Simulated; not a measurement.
# Tl4Pb2Lu2S8, a composed functional: a self-consistent calculation at fixed positions

Program: an electronic-structure code (development build), plane waves with its own PAW datasets. The cell is a known structure type with other elements put in, then strained and with its atoms displaced. It was generated, and needn't be a real material.

## Input

Lengths are in Å, energies in eV and positions fractional. Keys for the starting density, mixing and convergence are left out.

```yaml
crystal:
  lattice:
    - [-0.008712, 8.370485, 0.150817]
    - [7.461638, -4.193435, -0.013528]
    - [2.08388, -0.118491, -6.331806]
  atoms:
    - { symbol: Tl, position: [0.654015, 0.526646, 0.751432] }
    - { symbol: Tl, position: [0.121382, 0.529995, 0.735984] }
    - { symbol: Tl, position: [0.359804, 0.532562, 0.214419] }
    - { symbol: Tl, position: [0.884917, 0.491018, 0.307494] }
    - { symbol: Pb, position: [0.612838, 0.981508, 0.717716] }
    - { symbol: Pb, position: [0.371547, 0.991977, 0.283625] }
    - { symbol: Lu, position: [0.12855, 0.996955, 0.764211] }
    - { symbol: Lu, position: [0.844016, 0.971204, 0.262698] }
    - { symbol: S, position: [0.192719, 0.214863, 0.976056] }
    - { symbol: S, position: [0.000262, 0.834748, 0.492495] }
    - { symbol: S, position: [0.80027, 0.809019, 0.033432] }
    - { symbol: S, position: [0.00118, 0.175176, 0.498289] }
    - { symbol: S, position: [0.435274, 0.210717, 0.508054] }
    - { symbol: S, position: [0.248247, 0.799233, 0.975915] }
    - { symbol: S, position: [0.562476, 0.825331, 0.464912] }
    - { symbol: S, position: [0.78479, 0.218816, 0.013551] }
kpoints:
  mp_grid: { grid: [3, 3, 3], shift: [0.5, 0.0, 0.0] }
magnetization:
  spin_polarized: false
scf:
  occupations: { method: fermi_dirac }
  lower_state_search: "off"
hamiltonian:
  pseudopotentials: { kind: paw }
  xc: { exchange: r2scan, correlation: pbesol }
basis:
  ecutwfc: 500
```

## Result

- Free energy: -106555.0263 eV per cell, -6659.6891 eV per atom (its zero depends on the PAW datasets)
- Energy extrapolated to zero smearing: -106554.9133 eV per cell
- Valence electrons: 178
- k-points at the start of the run: 14
- Spin: not polarised

Electrons near each atom are the smooth valence density's integral over a sphere (radii in Å: Tl 1.40, Pb 1.40, Lu 1.40, S 1.32). The spheres may overlap, only waves up to 11 Å⁻¹ are summed, and the values aren't ionic charges.

| Atom | Electrons |
|---|---|
| Tl 1 | 11.16 |
| Tl 2 | 11.17 |
| Tl 3 | 11.16 |
| Tl 4 | 11.14 |
| Pb 5 | 11.99 |
| Pb 6 | 11.91 |
| Lu 7 | 23.12 |
| Lu 8 | 23.48 |
| S 9 | 5.33 |
| S 10 | 5.53 |
| S 11 | 5.52 |
| S 12 | 5.40 |
| S 13 | 5.37 |
| S 14 | 5.42 |
| S 15 | 5.70 |
| S 16 | 5.29 |

Long-wave Fourier components of the smooth valence density, as its integral over the cell times exp(-iG·r), in electrons:

| h k l | d, Å | Re | Im |
|---|---|---|---|
| 1 0 0 | 7.238 | 19.7 | 1.73 |
| 1 -1 0 | 7.180 | 15.4 | 2.89 |
| 0 1 0 | 7.103 | 39.4 | 11.1 |
| 0 0 1 | 6.346 | -6.91 | -0.20 |
| 0 1 1 | 5.668 | -2.36 | -1.09 |
| 1 -1 -1 | 5.263 | -18.6 | 1.43 |
| 1 0 1 | 5.095 | 21.0 | -2.69 |
| 1 0 -1 | 4.503 | -16.8 | -8.55 |
| 1 -1 1 | 4.370 | 24.6 | 2.66 |
| 2 -1 0 | 4.183 | -3.72 | 0.68 |
| 0 1 -1 | 4.146 | -6.41 | 0.97 |
| 1 1 0 | 4.137 | 6.65 | 0.36 |
| 1 -2 0 | 4.105 | 22.9 | -1.52 |
| 1 -2 -1 | 3.999 | -12.4 | -1.23 |

This state isn't known to be the ground state.
